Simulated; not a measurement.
# P2Ni2Y, HSE06: a self-consistent calculation at fixed positions

Program: an electronic-structure code (development build), plane waves with its own PAW datasets. The cell is strained, with displaced atoms. It was generated, and needn't be a real material.

## Input

Lengths are in Å, energies in eV and positions fractional. Keys for the starting density, mixing and convergence are left out.

```yaml
crystal:
  lattice:
    - [-0.010269, 3.700909, -0.072957]
    - [3.735058, -0.010269, 0.001068]
    - [1.861103, 1.933534, -4.619309]
  atoms:
    - { symbol: P, position: [0.362929, 0.392294, 0.237334], spin: 0.0 }
    - { symbol: P, position: [0.639976, 0.619747, 0.737401], spin: 0.0 }
    - { symbol: Ni, position: [0.752022, 0.24512, 0.495222], spin: 2.0 }
    - { symbol: Ni, position: [0.236486, 0.747247, 0.521096], spin: 2.0 }
    - { symbol: "Y", position: [0.98498, 0.994701, 0.012626], spin: 0.0 }
kpoints:
  mp_grid: { grid: [3, 3, 2], shift: [0, 0, 0] }
magnetization:
  spin_polarized: true
scf:
  occupations: { method: fermi_dirac, width: 0.0222 }
hamiltonian:
  pseudopotentials: { kind: paw }
  xc: hse06
basis:
  ecutwfc: 420
```

## Result

The hybrid ran on the mesh above. Its density was then corrected to a 5×5×4 mesh, by adding the change that a PBE run showed between the two meshes.

- Free energy: -17043.7667 eV per cell, -3408.7533 eV per atom (its zero depends on the PAW datasets)
- Energy extrapolated to zero smearing: -17043.7666 eV per cell
- Valence electrons: 57
- k-points at the start of the run: 10
- Spin: collinear
- Total spin moment of the cell: about -0.1 μB

Electrons near each atom are the smooth valence density's integral over a sphere (radii in Å: P 1.39, Ni 1.38, Y 1.40). The spheres may overlap, only waves up to 11 Å⁻¹ are summed, and the values aren't ionic charges. The spin moments are the program's own, from other spheres that don't overlap.

| Atom | Electrons | Spin moment, μB |
|---|---|---|
| P 1 | 5.35 | -0.01 |
| P 2 | 5.65 | -0.01 |
| Ni 3 | 18.69 | -0.03 |
| Ni 4 | 18.71 | -0.03 |
| Y 5 | 9.11 | -0.01 |

Long-wave Fourier components of the smooth valence density, as its integral over the cell times exp(-iG·r), in electrons:

| h k l | d, Å | Re | Im |
|---|---|---|---|
| 0 0 1 | 4.581 | -23.9 | 1.02 |
| 1 0 1 | 3.477 | 3.56 | -0.17 |
| 0 1 0 | 3.459 | 2.84 | 0.34 |
| 0 1 1 | 3.458 | 0.54 | -0.34 |
| 1 0 0 | 3.384 | 4.54 | 0.64 |
| 1 -1 0 | 2.635 | -18.7 | 0.03 |
| 1 1 1 | 2.621 | -18.7 | 0.07 |
| 1 0 2 | 2.401 | 2.33 | 0.12 |
| 0 1 -1 | 2.365 | 6.71 | 0.42 |
| 0 1 2 | 2.364 | 9.12 | -0.62 |
| 1 -1 1 | 2.312 | 27.4 | -0.97 |
| 1 0 -1 | 2.311 | 1.71 | 0.23 |
| 1 1 2 | 2.302 | 26.9 | -1.11 |
| 0 0 2 | 2.290 | 24.8 | -3.24 |

This state isn't known to be the ground state.
